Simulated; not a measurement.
# Pd4Yb4Mg4, r2SCAN: a self-consistent calculation at fixed positions

Program: an electronic-structure code (development build), plane waves with its own PAW datasets. The cell is a slab in vacuum. It was generated, and needn't be a real material.

## Input

Lengths are in Å, energies in eV and positions fractional. Keys for the starting density, mixing and convergence are left out.

```yaml
crystal:
  lattice:
    - [8.519243, 0.0, 0.0]
    - [-0.076024, -8.476111, 0.0]
    - [0.0, 0.0, 12.479251]
  atoms:
    - { symbol: Pd, position: [0.827828, 0.617196, 0.096584] }
    - { symbol: Pd, position: [0.998724, 0.097133, 0.253718] }
    - { symbol: Pd, position: [0.473356, 0.866217, 0.261056] }
    - { symbol: Pd, position: [0.349941, 0.396159, 0.087969] }
    - { symbol: Yb, position: [0.018997, 0.31499, 0.038485] }
    - { symbol: Yb, position: [0.53876, 0.801966, 0.00532] }
    - { symbol: Yb, position: [0.602266, 0.152425, 0.187255] }
    - { symbol: Yb, position: [0.167654, 0.672043, 0.155222] }
    - { symbol: Mg, position: [0.896321, 0.959169, 0.070824] }
    - { symbol: Mg, position: [0.913476, 0.429532, 0.291573] }
    - { symbol: Mg, position: [0.577673, 0.553554, 0.202592] }
    - { symbol: Mg, position: [0.265634, 0.058431, 0.12161] }
kpoints:
  mp_grid: { grid: [2, 2, 1], shift: [0.0, 0.5, 0.0] }
magnetization:
  spin_polarized: false
scf:
  occupations: { method: fermi_dirac, width: 0.1237 }
  lower_state_search: standard
hamiltonian:
  pseudopotentials: { kind: paw }
  xc: r2scan
basis:
  ecutwfc: 500
```

## Result

- Free energy: -90867.9260 eV per cell, -7572.3272 eV per atom (its zero depends on the PAW datasets)
- Energy extrapolated to zero smearing: -90867.5156 eV per cell
- Valence electrons: 208
- k-points at the start of the run: 2
- Spin: not polarised

Electrons near each atom are the smooth valence density's integral over a sphere (radii in Å: Pd 1.40, Yb 1.40, Mg 1.40). The spheres may overlap, only waves up to 11 Å⁻¹ are summed, and the values aren't ionic charges.

| Atom | Electrons |
|---|---|
| Pd 1 | 17.21 |
| Pd 2 | 17.11 |
| Pd 3 | 17.15 |
| Pd 4 | 17.18 |
| Yb 5 | 21.96 |
| Yb 6 | 21.92 |
| Yb 7 | 21.94 |
| Yb 8 | 21.93 |
| Mg 9 | 8.84 |
| Mg 10 | 8.72 |
| Mg 11 | 8.90 |
| Mg 12 | 8.86 |

Long-wave Fourier components of the smooth valence density, as the integral over the cell of the density times exp(-iG·r), in electrons:

| h k l | d, Å | Re | Im |
|---|---|---|---|
| 0 0 1 | 12.479 | 112 | -131 |
| 1 0 0 | 8.519 | -1.84 | 0.78 |
| 0 1 0 | 8.476 | 0.40 | 4.18 |
| 1 0 1 | 7.036 | -1.06 | -2.77 |
| 1 0 -1 | 7.036 | 0.28 | -4.40 |
| 0 1 1 | 7.012 | -14.0 | 1.17 |
| 0 1 -1 | 7.012 | -8.26 | 12.2 |
| 0 0 2 | 6.240 | -11.1 | -90.4 |
| 1 -1 0 | 6.036 | -18.6 | 35.3 |
| 1 1 0 | 5.982 | -18.5 | -23.8 |
| 1 -1 1 | 5.434 | 9.00 | 45.5 |
| 1 -1 -1 | 5.434 | -2.08 | 3.00 |
| 1 1 1 | 5.394 | -26.0 | -9.44 |
| 1 1 -1 | 5.394 | -18.2 | -3.01 |

This state isn't known to be the ground state.
